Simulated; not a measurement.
# Hg4F4Se3, a composed functional: a self-consistent calculation at fixed positions

Program: an electronic-structure code (development build), plane waves with its own PAW datasets. The cell is a known structure type with other elements put in, then strained and with its atoms displaced. It was generated, and needn't be a real material.

## Input

Lengths are in Å, energies in eV and positions fractional. Keys for the starting density, mixing and convergence are left out.

```yaml
crystal:
  lattice:
    - [0.016589, 0.022917, 4.014258]
    - [-0.149003, -8.545094, -0.048002]
    - [6.483949, 0.12622, 2.033891]
  atoms:
    - { symbol: Hg, position: [0.973537, 0.496052, 0.0436] }
    - { symbol: F, position: [0.370063, 0.501345, 0.250025] }
    - { symbol: Se, position: [0.697682, 0.004224, 0.617013] }
    - { symbol: Se, position: [0.650994, 0.651864, 0.706636] }
    - { symbol: Se, position: [0.648997, 0.359454, 0.711207] }
    - { symbol: Hg, position: [0.302235, 0.763718, 0.36298] }
    - { symbol: Hg, position: [0.325101, 0.239221, 0.379058] }
    - { symbol: Hg, position: [0.998543, 0.996837, 0.992338] }
    - { symbol: F, position: [0.909828, 0.753305, 0.180358] }
    - { symbol: F, position: [0.894934, 0.237815, 0.194332] }
    - { symbol: F, position: [0.413034, 0.993045, 0.168444] }
kpoints:
  mp_grid: { grid: [5, 2, 3], shift: [0.0, 0.0, 0.5] }
magnetization:
  spin_polarized: false
scf:
  occupations: { method: gaussian, width: 0.2553 }
  lower_state_search: "off"
hamiltonian:
  pseudopotentials: { kind: paw }
  xc: { exchange: { b88: 0.19, rpbe: 0.81 }, correlation: pbe }
basis:
  ecutwfc: 420
```

## Result

- Free energy: -74997.8187 eV per cell, -6817.9835 eV per atom (its zero depends on the PAW datasets)
- Energy extrapolated to zero smearing: -74997.7495 eV per cell
- Valence electrons: 156
- k-points at the start of the run: 16
- Spin: not polarised

Electrons near each atom are the smooth valence density's integral over a sphere (radii in Å: Hg 1.40, F 0.96, Se 1.40). The spheres may overlap, only waves up to 11 Å⁻¹ are summed, and the values aren't ionic charges.

| Atom | Electrons |
|---|---|
| Hg 1 | 18.34 |
| F 2 | 6.66 |
| Se 3 | 14.70 |
| Se 4 | 14.77 |
| Se 5 | 14.78 |
| Hg 6 | 18.38 |
| Hg 7 | 18.38 |
| Hg 8 | 18.34 |
| F 9 | 6.67 |
| F 10 | 6.66 |
| F 11 | 6.67 |

Long-wave Fourier components of the smooth valence density, as its integral over the cell times exp(-iG·r), in electrons:

| h k l | d, Å | Re | Im |
|---|---|---|---|
| 0 1 0 | 8.541 | 0.32 | 0.52 |
| 0 0 1 | 6.473 | 0.50 | -16.5 |
| 0 1 -1 | 5.248 | -4.63 | 4.84 |
| 0 1 1 | 5.074 | -2.89 | -1.54 |
| 0 2 0 | 4.270 | 6.54 | 1.48 |
| 1 0 1 | 3.843 | -2.30 | -3.77 |
| 1 0 0 | 3.825 | -0.13 | 6.58 |
| 0 2 -1 | 3.623 | 38.1 | -17.2 |
| 1 -1 1 | 3.532 | 1.84 | 6.59 |
| 0 2 1 | 3.508 | 38.0 | 20.4 |
| 1 -1 0 | 3.491 | 2.25 | -4.72 |
| 1 1 0 | 3.491 | 4.68 | -1.25 |
| 1 1 1 | 3.477 | 4.61 | -0.50 |
| 0 0 2 | 3.236 | -11.7 | -14.4 |

This state isn't known to be the ground state.
